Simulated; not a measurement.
# Pd2K2Te2, PBEsol: a self-consistent calculation at fixed positions

Program: an electronic-structure code (development build), plane waves with its own PAW datasets. The cell is a known structure type with other elements put in, then strained and with its atoms displaced. It was generated, and needn't be a real material.

## Input

Lengths are in Å, energies in eV and positions fractional. Keys for the starting density, mixing and convergence are left out.

```yaml
crystal:
  lattice:
    - [2.278055, 3.622882, -0.005944]
    - [-2.341669, 3.659609, -0.008881]
    - [0.006161, -0.017952, 9.31433]
  atoms:
    - { symbol: Pd, position: [0.352285, 0.253921, 0.221379] }
    - { symbol: Pd, position: [0.643606, 0.63423, 0.753453] }
    - { symbol: K, position: [0.967391, 0.005781, 0.033949] }
    - { symbol: K, position: [0.013399, 0.92591, 0.483109] }
    - { symbol: Te, position: [0.377122, 0.306834, 0.77721] }
    - { symbol: Te, position: [0.638107, 0.65005, 0.248554] }
kpoints:
  mp_grid: { grid: [5, 5, 2], shift: [0.0, 0.5, 0.5] }
magnetization:
  spin_polarized: false
scf:
  occupations: { method: fermi_dirac }
  lower_state_search: "off"
hamiltonian:
  pseudopotentials: { kind: paw }
  xc: pbesol
basis:
  ecutwfc: 420
```

## Result

- Free energy: -30649.9095 eV per cell, -5108.3182 eV per atom (its zero depends on the PAW datasets)
- Energy extrapolated to zero smearing: -30649.8384 eV per cell
- Valence electrons: 86
- k-points at the start of the run: 25
- Spin: not polarised

Electrons near each atom are the smooth valence density's integral over a sphere (radii in Å: Pd 1.40, K 1.40, Te 1.40). The spheres may overlap, only waves up to 11 Å⁻¹ are summed, and the values aren't ionic charges.

| Atom | Electrons |
|---|---|
| Pd 1 | 17.51 |
| Pd 2 | 17.58 |
| K 3 | 7.96 |
| K 4 | 7.87 |
| Te 5 | 14.46 |
| Te 6 | 14.40 |

Long-wave Fourier components of the smooth valence density, as its integral over the cell times exp(-iG·r), in electrons:

| h k l | d, Å | Re | Im |
|---|---|---|---|
| 0 0 1 | 9.314 | 6.01 | -2.60 |
| 0 0 2 | 4.657 | -40.3 | -2.01 |
| 0 1 0 | 3.930 | -8.62 | -2.42 |
| 1 0 0 | 3.872 | -20.2 | 1.27 |
| 1 1 0 | 3.641 | -8.45 | -2.37 |
| 0 1 -1 | 3.625 | 3.43 | 1.02 |
| 0 1 1 | 3.617 | -4.27 | -14.3 |
| 1 0 -1 | 3.576 | 1.66 | 1.60 |
| 1 0 1 | 3.574 | -7.96 | -4.05 |
| 1 1 -1 | 3.396 | -3.66 | -2.82 |
| 1 1 1 | 3.386 | -1.03 | 5.85 |
| 0 0 3 | 3.105 | -12.6 | -5.13 |
| 0 1 -2 | 3.008 | 27.6 | 7.38 |
| 0 1 2 | 2.999 | 23.6 | 2.58 |

This state isn't known to be the ground state.
